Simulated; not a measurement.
# P6Sr3Ni6, r2SCAN: a self-consistent calculation at fixed positions

Program: an electronic-structure code (development build), plane waves with its own PAW datasets. The cell is a slab in vacuum. It was generated, and needn't be a real material.

## Input

Lengths are in Å, energies in eV and positions fractional. Keys for the starting density, mixing and convergence are left out.

```yaml
crystal:
  lattice:
    - [3.911801, 0.0, 0.0]
    - [0.049304, -3.944697, 0.0]
    - [0.0, 0.0, 29.69858]
  atoms:
    - { symbol: P, position: [0.824599, 0.777087, 0.165542] }
    - { symbol: P, position: [0.387022, 0.291245, 0.355465] }
    - { symbol: P, position: [0.92713, 0.785359, 0.535998] }
    - { symbol: P, position: [0.828022, 0.824281, 0.06976] }
    - { symbol: P, position: [0.335458, 0.279409, 0.262369] }
    - { symbol: P, position: [0.907342, 0.731191, 0.443219] }
    - { symbol: Sr, position: [0.28382, 0.296663, 0.113463] }
    - { symbol: Sr, position: [0.851545, 0.822275, 0.306136] }
    - { symbol: Sr, position: [0.339944, 0.280497, 0.490707] }
    - { symbol: Ni, position: [0.317186, 0.83661, 0.021483] }
    - { symbol: Ni, position: [0.836214, 0.310393, 0.220232] }
    - { symbol: Ni, position: [0.323517, 0.787758, 0.402907] }
    - { symbol: Ni, position: [0.839538, 0.265149, 0.025556] }
    - { symbol: Ni, position: [0.363759, 0.843699, 0.20965] }
    - { symbol: Ni, position: [0.829101, 0.302931, 0.402146] }
kpoints:
  mp_grid: { grid: [5, 5, 1], shift: [0.0, 0.0, 0.0] }
magnetization:
  spin_polarized: false
scf:
  occupations: { method: fermi_dirac }
  lower_state_search: "off"
hamiltonian:
  pseudopotentials: { kind: paw }
  xc: r2scan
basis:
  ecutwfc: 500
```

## Result

- Free energy: -50297.1081 eV per cell, -3353.1405 eV per atom (its zero depends on the PAW datasets)
- Energy extrapolated to zero smearing: -50296.8952 eV per cell
- Valence electrons: 168
- k-points at the start of the run: 13
- Spin: not polarised

Electrons near each atom are the smooth valence density's integral over a sphere (radii in Å: P 1.39, Sr 1.40, Ni 1.38). The spheres may overlap, only waves up to 11 Å⁻¹ are summed, and the values aren't ionic charges.

| Atom | Electrons |
|---|---|
| P 1 | 4.57 |
| P 2 | 4.65 |
| P 3 | 4.14 |
| P 4 | 4.69 |
| P 5 | 4.65 |
| P 6 | 5.04 |
| Sr 7 | 8.10 |
| Sr 8 | 8.12 |
| Sr 9 | 8.15 |
| Ni 10 | 17.34 |
| Ni 11 | 17.66 |
| Ni 12 | 17.91 |
| Ni 13 | 17.48 |
| Ni 14 | 17.67 |
| Ni 15 | 17.92 |

Long-wave Fourier components of the smooth valence density, as the integral over the cell of the density times exp(-iG·r), in electrons:

| h k l | d, Å | Re | Im |
|---|---|---|---|
| 0 0 1 | 29.699 | 2.24 | -93.0 |
| 0 0 2 | 14.849 | 20.3 | 4.34 |
| 0 0 3 | 9.899 | 9.52 | -29.1 |
| 0 0 4 | 7.425 | 25.6 | 17.0 |
| 0 0 5 | 5.940 | 62.4 | -37.1 |
| 0 0 6 | 4.950 | -9.29 | -59.9 |
| 0 0 7 | 4.243 | -2.26 | 1.88 |
| 0 1 0 | 3.945 | 8.40 | -4.32 |
| 1 0 0 | 3.912 | 3.15 | -2.44 |
| 0 1 1 | 3.910 | 6.86 | -5.50 |
| 0 1 -1 | 3.910 | 11.3 | 1.63 |
| 1 0 1 | 3.878 | 1.91 | -0.20 |
| 1 0 -1 | 3.878 | -1.67 | -0.16 |
| 0 1 2 | 3.812 | -0.84 | -6.59 |

This state isn't known to be the ground state. Spin polarisation was switched off, and a magnetic state may lie much lower.
